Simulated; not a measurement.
# Ir8Cm4, PBE: a self-consistent calculation at fixed positions

Program: an electronic-structure code (development build), plane waves with its own PAW datasets. The cell is a crystal's, with a point defect. It was generated, and needn't be a real material.

## Input

Lengths are in Å, energies in eV and positions fractional. Keys for the starting density, mixing and convergence are left out.

```yaml
crystal:
  lattice:
    - [-3.632805, 7.832495, 3.99106]
    - [3.691895, 0.094055, 3.86204]
    - [3.689453, 3.896323, 0.096497]
  atoms:
    - { symbol: Ir, position: [0.312734, 0.943053, 0.624238] }
    - { symbol: Ir, position: [0.815285, 0.43619, 0.633867] }
    - { symbol: Ir, position: [0.060386, 0.675164, 0.638335] }
    - { symbol: Ir, position: [0.584793, 0.206064, 0.607419] }
    - { symbol: Cm, position: [0.30772, 0.941493, 0.126338] }
    - { symbol: Ir, position: [0.800904, 0.437455, 0.124801] }
    - { symbol: Ir, position: [0.31833, 0.463296, 0.601486] }
    - { symbol: Ir, position: [0.809507, 0.92551, 0.624367] }
    - { symbol: Ir, position: [0.001071, 0.024061, 0.993486] }
    - { symbol: Cm, position: [0.504753, 0.515594, 0.969524] }
    - { symbol: Cm, position: [0.12131, 0.382789, 0.256423] }
    - { symbol: Cm, position: [0.629722, 0.870551, 0.248132] }
kpoints:
  mp_grid: { grid: [2, 4, 4], shift: [0.0, 0.0, 0.5] }
magnetization:
  spin_polarized: false
scf:
  occupations: { method: fermi_dirac }
  lower_state_search: "off"
hamiltonian:
  pseudopotentials: { kind: paw }
  xc: pbe
basis:
  ecutwfc: 420
```

## Result

- Free energy: -160247.6284 eV per cell, -13353.9690 eV per atom (its zero depends on the PAW datasets)
- Energy extrapolated to zero smearing: -160246.6366 eV per cell
- Valence electrons: 208
- k-points at the start of the run: 16
- Spin: not polarised

Electrons near each atom are the smooth valence density's integral over a sphere (radii in Å: Ir 1.40, Cm 1.40). The spheres may overlap, only waves up to 11 Å⁻¹ are summed, and the values aren't ionic charges.

| Atom | Electrons |
|---|---|
| Ir 1 | 16.08 |
| Ir 2 | 16.06 |
| Ir 3 | 16.03 |
| Ir 4 | 16.19 |
| Cm 5 | 16.09 |
| Ir 6 | 16.16 |
| Ir 7 | 16.16 |
| Ir 8 | 16.09 |
| Ir 9 | 15.56 |
| Cm 10 | 15.62 |
| Cm 11 | 15.53 |
| Cm 12 | 15.58 |

Long-wave Fourier components of the smooth valence density, as its integral over the cell times exp(-iG·r), in electrons:

| h k l | d, Å | Re | Im |
|---|---|---|---|
| 1 0 0 | 8.841 | -0.37 | 3.04 |
| 1 0 1 | 4.605 | -0.51 | 1.13 |
| 0 1 0 | 4.577 | -3.87 | 1.28 |
| 0 1 1 | 4.505 | 0.60 | -3.35 |
| 1 1 1 | 4.468 | -9.42 | -12.2 |
| 2 0 0 | 4.421 | -14.8 | 6.63 |
| 1 -1 0 | 4.328 | -11.3 | -7.93 |
| 0 0 1 | 4.324 | -12.4 | 12.4 |
| 2 0 1 | 3.880 | 0.77 | 2.02 |
| 1 1 0 | 3.844 | 3.62 | -3.67 |
| 1 -1 -1 | 3.676 | 1.48 | -0.55 |
| 2 1 1 | 3.615 | 5.29 | -3.83 |
| 2 -1 0 | 3.438 | 0.36 | 1.76 |
| 1 0 -1 | 3.422 | 3.09 | 0.05 |

This state isn't known to be the ground state.
